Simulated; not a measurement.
# Nb2MnBa3O9, BLYP: a self-consistent calculation at fixed positions

Program: an electronic-structure code (development build), plane waves with its own PAW datasets. The cell is strained, with displaced atoms. It was generated, and needn't be a real material.

## Input

Lengths are in Å, energies in eV and positions fractional. Keys for the starting density, mixing and convergence are left out.

```yaml
crystal:
  lattice:
    - [2.875322, 4.960474, 0.202014]
    - [-3.102011, 5.091359, 0.13704]
    - [0.079854, 0.240585, 7.095151]
  atoms:
    - { symbol: Nb, position: [0.33215, 0.349736, 0.170896] }
    - { symbol: Nb, position: [0.669213, 0.661947, 0.828588] }
    - { symbol: Mn, position: [0.000159, 5.1e-05, 0.496993] }
    - { symbol: Ba, position: [0.006893, 0.00801, 0.992203] }
    - { symbol: Ba, position: [0.322365, 0.32555, 0.66961] }
    - { symbol: Ba, position: [0.668854, 0.673008, 0.330405] }
    - { symbol: O, position: [0.515162, 0.500324, 0.005407] }
    - { symbol: O, position: [0.996107, 0.493996, 0.00221] }
    - { symbol: O, position: [0.501988, 0.005208, 0.996564] }
    - { symbol: O, position: [0.170042, 0.18674, 0.318609] }
    - { symbol: O, position: [0.654275, 0.181732, 0.345062] }
    - { symbol: O, position: [0.177195, 0.667264, 0.312997] }
    - { symbol: O, position: [0.344376, 0.819568, 0.677819] }
    - { symbol: O, position: [0.82437, 0.834148, 0.681132] }
    - { symbol: O, position: [0.838576, 0.337491, 0.667007] }
kpoints:
  mp_grid: { grid: [4, 4, 3], shift: [0.0, 0.0, 0.0] }
magnetization:
  spin_polarized: false
scf:
  occupations: { method: fermi_dirac }
  lower_state_search: "off"
hamiltonian:
  pseudopotentials: { kind: paw }
  xc: blyp
basis:
  ecutwfc: 420
```

## Result

- Free energy: -36083.6827 eV per cell, -2405.5788 eV per atom (its zero depends on the PAW datasets)
- Energy extrapolated to zero smearing: -36083.5786 eV per cell
- Valence electrons: 125
- k-points at the start of the run: 26
- Spin: not polarised

Electrons near each atom are the smooth valence density's integral over a sphere (radii in Å: Nb 1.40, Mn 1.40, Ba 1.40, O 0.95). The spheres may overlap, only waves up to 11 Å⁻¹ are summed, and the values aren't ionic charges.

| Atom | Electrons |
|---|---|
| Nb 1 | 11.91 |
| Nb 2 | 11.92 |
| Mn 3 | 14.39 |
| Ba 4 | 7.40 |
| Ba 5 | 7.40 |
| Ba 6 | 7.39 |
| O 7 | 5.82 |
| O 8 | 5.72 |
| O 9 | 5.69 |
| O 10 | 5.73 |
| O 11 | 5.65 |
| O 12 | 5.69 |
| O 13 | 5.68 |
| O 14 | 5.73 |
| O 15 | 5.67 |

Long-wave Fourier components of the smooth valence density, as its integral over the cell times exp(-iG·r), in electrons:

| h k l | d, Å | Re | Im |
|---|---|---|---|
| 0 0 1 | 7.082 | -1.36 | 0.09 |
| 0 1 0 | 5.237 | 0.83 | -0.64 |
| 1 0 0 | 5.031 | 2.50 | 0.14 |
| 1 1 0 | 5.013 | 2.29 | -1.19 |
| 0 1 1 | 4.239 | -28.9 | 2.44 |
| 1 1 1 | 4.230 | -1.01 | -1.98 |
| 1 0 1 | 4.212 | -29.0 | -0.20 |
| 0 1 -1 | 4.182 | -2.80 | -0.94 |
| 1 0 -1 | 3.999 | -0.77 | -0.69 |
| 1 1 -1 | 3.966 | -29.0 | 0.24 |
| 0 0 2 | 3.541 | -0.05 | 0.52 |
| 1 1 2 | 2.990 | 20.1 | -0.45 |
| 1 -1 0 | 2.986 | 20.1 | 1.15 |
| 1 2 0 | 2.975 | 20.0 | 1.68 |

This state isn't known to be the ground state.
